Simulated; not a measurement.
# As8Si8, PBE: a self-consistent calculation at fixed positions

Program: an electronic-structure code (development build), plane waves with its own PAW datasets. The cell is disordered. It was generated, and needn't be a real material.

## Input

Lengths are in Å, energies in eV and positions fractional. Keys for the starting density, mixing and convergence are left out.

```yaml
crystal:
  lattice:
    - [6.69926, -0.827322, 0.810584]
    - [0.27381, 5.273913, 0.079596]
    - [-1.907416, 0.368986, 8.423121]
  atoms:
    - { symbol: As, position: [0.442289, 0.995839, 0.053313] }
    - { symbol: As, position: [0.449645, 0.080898, 0.363165] }
    - { symbol: As, position: [0.202973, 0.68599, 0.205772] }
    - { symbol: As, position: [0.712827, 0.926555, 0.616551] }
    - { symbol: As, position: [0.221077, 0.425718, 0.467958] }
    - { symbol: As, position: [0.996338, 0.983582, 0.422594] }
    - { symbol: As, position: [0.334139, 0.534143, 0.922237] }
    - { symbol: As, position: [0.008375, 0.335431, 0.018338] }
    - { symbol: Si, position: [0.312769, 0.903661, 0.62961] }
    - { symbol: Si, position: [0.762326, 0.267622, 0.227494] }
    - { symbol: Si, position: [0.710387, 0.645064, 0.013867] }
    - { symbol: Si, position: [0.583653, 0.621504, 0.344779] }
    - { symbol: Si, position: [0.078826, 0.244945, 0.7241] }
    - { symbol: Si, position: [0.521758, 0.495842, 0.674939] }
    - { symbol: Si, position: [0.68395, 0.176206, 0.864392] }
    - { symbol: Si, position: [0.056377, 0.869775, 0.929207] }
kpoints:
  mp_grid: { grid: [3, 4, 2], shift: [0.5, 0.5, 0.5] }
magnetization:
  spin_polarized: false
scf:
  occupations: { method: fermi_dirac }
  lower_state_search: "off"
hamiltonian:
  pseudopotentials: { kind: paw }
  xc: pbe
basis:
  ecutwfc: 420
```

## Result

- Free energy: -43926.3192 eV per cell, -2745.3949 eV per atom (its zero depends on the PAW datasets)
- Energy extrapolated to zero smearing: -43926.1823 eV per cell
- Valence electrons: 152
- k-points at the start of the run: 12
- Spin: not polarised

Electrons near each atom are the smooth valence density's integral over a sphere (radii in Å: As 1.40, Si 1.40). The spheres may overlap, only waves up to 11 Å⁻¹ are summed, and the values aren't ionic charges.

| Atom | Electrons |
|---|---|
| As 1 | 14.04 |
| As 2 | 14.01 |
| As 3 | 14.02 |
| As 4 | 13.96 |
| As 5 | 14.02 |
| As 6 | 13.88 |
| As 7 | 14.08 |
| As 8 | 14.17 |
| Si 9 | 3.09 |
| Si 10 | 3.14 |
| Si 11 | 3.10 |
| Si 12 | 3.01 |
| Si 13 | 3.11 |
| Si 14 | 3.21 |
| Si 15 | 3.23 |
| Si 16 | 3.16 |

Long-wave Fourier components of the smooth valence density, as its integral over the cell times exp(-iG·r), in electrons:

| h k l | d, Å | Re | Im |
|---|---|---|---|
| 0 0 1 | 8.589 | 0.53 | -17.5 |
| 1 0 0 | 6.746 | -5.10 | -28.9 |
| 1 0 -1 | 5.594 | 13.9 | -5.97 |
| 0 1 0 | 5.265 | 11.6 | -1.49 |
| 1 0 1 | 5.057 | -20.0 | -10.4 |
| 0 1 1 | 4.569 | -19.3 | -6.50 |
| 0 1 -1 | 4.413 | -21.5 | 5.70 |
| 0 0 2 | 4.294 | 32.0 | 8.21 |
| 1 -1 0 | 4.286 | -13.3 | 30.9 |
| 1 1 0 | 4.027 | -9.27 | 18.8 |
| 1 -1 -1 | 3.994 | -10.1 | -17.5 |
| 1 0 -2 | 3.806 | -8.59 | -9.10 |
| 1 -1 1 | 3.694 | -40.7 | 20.5 |
| 1 1 -1 | 3.692 | 3.85 | -19.0 |

This state isn't known to be the ground state.
